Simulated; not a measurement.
# N8Sr8, LDA: a self-consistent calculation at fixed positions

Program: an electronic-structure code (development build), plane waves with its own PAW datasets. The cell is a slab in vacuum. It was generated, and needn't be a real material.

## Input

Lengths are in Å, energies in eV and positions fractional. Keys for the starting density, mixing and convergence are left out.

```yaml
crystal:
  lattice:
    - [7.107177, 0.0, 0.0]
    - [-1.592432, -7.707666, 0.0]
    - [0.0, 0.0, 22.83577064]
  atoms:
    - { symbol: "N", position: [0.009286, 0.155173, 0.40224168] }
    - { symbol: "N", position: [0.911639, 0.379554, 0.54502442] }
    - { symbol: "N", position: [0.910364, 0.016186, 0.41866881] }
    - { symbol: "N", position: [0.813795, 0.240306, 0.56426213] }
    - { symbol: Sr, position: [0.648922, 0.238087, 0.44689084] }
    - { symbol: Sr, position: [0.54836, 0.4649, 0.59154023] }
    - { symbol: Sr, position: [0.275163, 0.938667, 0.37222304] }
    - { symbol: Sr, position: [0.179044, 0.16167, 0.5166848] }
    - { symbol: "N", position: [0.400608, 0.946401, 0.48187714] }
    - { symbol: "N", position: [0.298273, 0.172807, 0.62615513] }
    - { symbol: "N", position: [0.42463, 0.450466, 0.4838678] }
    - { symbol: "N", position: [0.326248, 0.678467, 0.62777696] }
    - { symbol: Sr, position: [0.294995, 0.426016, 0.37436985] }
    - { symbol: Sr, position: [0.196399, 0.650393, 0.52108315] }
    - { symbol: Sr, position: [0.632713, 0.750184, 0.44536411] }
    - { symbol: Sr, position: [0.528966, 0.969091, 0.58909271] }
kpoints:
  mp_grid: { grid: [3, 3, 1], shift: [0.5, 0.0, 0.0] }
magnetization:
  spin_polarized: false
scf:
  occupations: { method: fermi_dirac, width: 0.0516 }
  lower_state_search: "off"
hamiltonian:
  pseudopotentials: { kind: paw }
  xc: lda
efield:
  axis: 3
  dipole_correction: true
basis:
  ecutwfc: 420
```

## Result

- Free energy: -30543.3665 eV per cell, -1908.9604 eV per atom (its zero depends on the PAW datasets)
- Energy extrapolated to zero smearing: -30543.2507 eV per cell
- Valence electrons: 120
- k-points at the start of the run: 5
- Spin: not polarised

Electrons near each atom are the smooth valence density's integral over a sphere (radii in Å: N 1.02, Sr 1.40). The spheres may overlap, only waves up to 11 Å⁻¹ are summed, and the values aren't ionic charges.

| Atom | Electrons |
|---|---|
| N 1 | 5.26 |
| N 2 | 5.17 |
| N 3 | 5.26 |
| N 4 | 5.16 |
| Sr 5 | 8.06 |
| Sr 6 | 8.06 |
| Sr 7 | 8.04 |
| Sr 8 | 8.10 |
| N 9 | 4.61 |
| N 10 | 4.34 |
| N 11 | 4.61 |
| N 12 | 4.37 |
| Sr 13 | 8.04 |
| Sr 14 | 8.12 |
| Sr 15 | 8.09 |
| Sr 16 | 8.09 |

Long-wave Fourier components of the smooth valence density, as the integral over the cell of the density times exp(-iG·r), in electrons:

| h k l | d, Å | Re | Im |
|---|---|---|---|
| 0 0 1 | 22.836 | -103 | -3.41 |
| 0 0 2 | 11.418 | 61.1 | 3.87 |
| 0 1 0 | 7.708 | 4.81 | -13.3 |
| 0 0 3 | 7.612 | -16.3 | -1.46 |
| 0 1 1 | 7.303 | -3.79 | 6.55 |
| 0 1 -1 | 7.303 | -3.54 | 17.2 |
| 1 0 0 | 6.960 | -21.5 | -20.1 |
| 1 0 1 | 6.658 | 15.1 | 8.02 |
| 1 0 -1 | 6.658 | 20.1 | 20.5 |
| 0 1 2 | 6.388 | 0.25 | 0.97 |
| 0 1 -2 | 6.388 | 1.22 | -16.8 |
| 1 0 2 | 5.943 | -6.18 | 7.38 |
| 1 0 -2 | 5.943 | -10.4 | -10.2 |
| 1 -1 0 | 5.780 | -1.37 | 9.72 |

This state isn't known to be the ground state.
